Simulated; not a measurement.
# Zn12Y, LDA: a self-consistent calculation at fixed positions

Program: an electronic-structure code (development build), plane waves with its own PAW datasets. The cell matches entry 1527707 of the Crystallography Open Database, at 0.994 times its volume per atom.

## Input

Lengths are in Å, energies in eV and positions fractional. Keys for the starting density, mixing and convergence are left out.

```yaml
crystal:
  lattice:
    - [-4.42821351, 4.42821351, 2.59056727]
    - [4.42821351, -4.42821351, 2.59056727]
    - [4.42821351, 4.42821351, -2.59056727]
  atoms:
    - { symbol: Zn, position: [0.0, 0.353, 0.353] }
    - { symbol: Zn, position: [0.353, 0.0, 0.353] }
    - { symbol: Zn, position: [0.0, 0.647, 0.647] }
    - { symbol: Zn, position: [0.647, 0.0, 0.647] }
    - { symbol: "Y", position: [0.0, 0.0, 0.0] }
    - { symbol: Zn, position: [0.5, 0.285, 0.785] }
    - { symbol: Zn, position: [0.285, 0.5, 0.785] }
    - { symbol: Zn, position: [0.5, 0.715, 0.215] }
    - { symbol: Zn, position: [0.715, 0.5, 0.215] }
    - { symbol: Zn, position: [0.5, 0.5, 0.5] }
    - { symbol: Zn, position: [0.5, 0.0, 0.0] }
    - { symbol: Zn, position: [0.0, 0.0, 0.5] }
    - { symbol: Zn, position: [0.0, 0.5, 0.0] }
kpoints:
  mp_grid: { grid: [4, 4, 3], shift: [0.5, 0.5, 0.0] }
magnetization:
  spin_polarized: false
scf:
  occupations: { method: fermi_dirac, width: 0.0104 }
  lower_state_search: "off"
hamiltonian:
  pseudopotentials: { kind: paw }
  xc: lda
basis:
  ecutwfc: 420
```

## Result

- Free energy: -42702.7096 eV per cell, -3284.8238 eV per atom (its zero depends on the PAW datasets)
- Energy extrapolated to zero smearing: -42702.7095 eV per cell
- Valence electrons: 155
- k-points at the start of the run: 16
- Spin: not polarised

Electrons near each atom are the smooth valence density's integral over a sphere (radii in Å: Zn 1.40, Y 1.40). The spheres may overlap, only waves up to 11 Å⁻¹ are summed, and the values aren't ionic charges.

| Atom | Electrons |
|---|---|
| Zn 1 | 11.27 |
| Zn 2 | 11.27 |
| Zn 3 | 11.27 |
| Zn 4 | 11.27 |
| Y 5 | 8.87 |
| Zn 6 | 11.42 |
| Zn 7 | 11.42 |
| Zn 8 | 11.42 |
| Zn 9 | 11.42 |
| Zn 10 | 11.51 |
| Zn 11 | 11.51 |
| Zn 12 | 11.51 |
| Zn 13 | 11.51 |

Long-wave Fourier components of the smooth valence density, as its integral over the cell times exp(-iG·r), in electrons:

| h k l | d, Å | Re | Im |
|---|---|---|---|
| 0 0 1 | 6.262 | -7.82 | 0.00 |
| 1 -1 0 | 6.262 | -7.83 | 0.00 |
| 0 1 0 | 4.472 | -8.95 | 0.00 |
| 0 1 -1 | 4.472 | -8.95 | 0.00 |
| 1 0 0 | 4.472 | -8.95 | 0.00 |
| 1 0 -1 | 4.472 | -8.95 | 0.00 |
| 1 -1 1 | 4.428 | -16.1 | 0.00 |
| 1 -1 -1 | 4.428 | -16.1 | 0.00 |
| 0 1 1 | 3.147 | 2.20 | 0.00 |
| 0 1 -2 | 3.147 | 2.19 | 0.00 |
| 1 0 1 | 3.147 | 2.20 | 0.00 |
| 1 0 -2 | 3.147 | 2.19 | 0.00 |
| 1 -2 0 | 3.147 | 2.18 | 0.00 |
| 1 -2 1 | 3.147 | 2.18 | 0.00 |

This state isn't known to be the ground state.
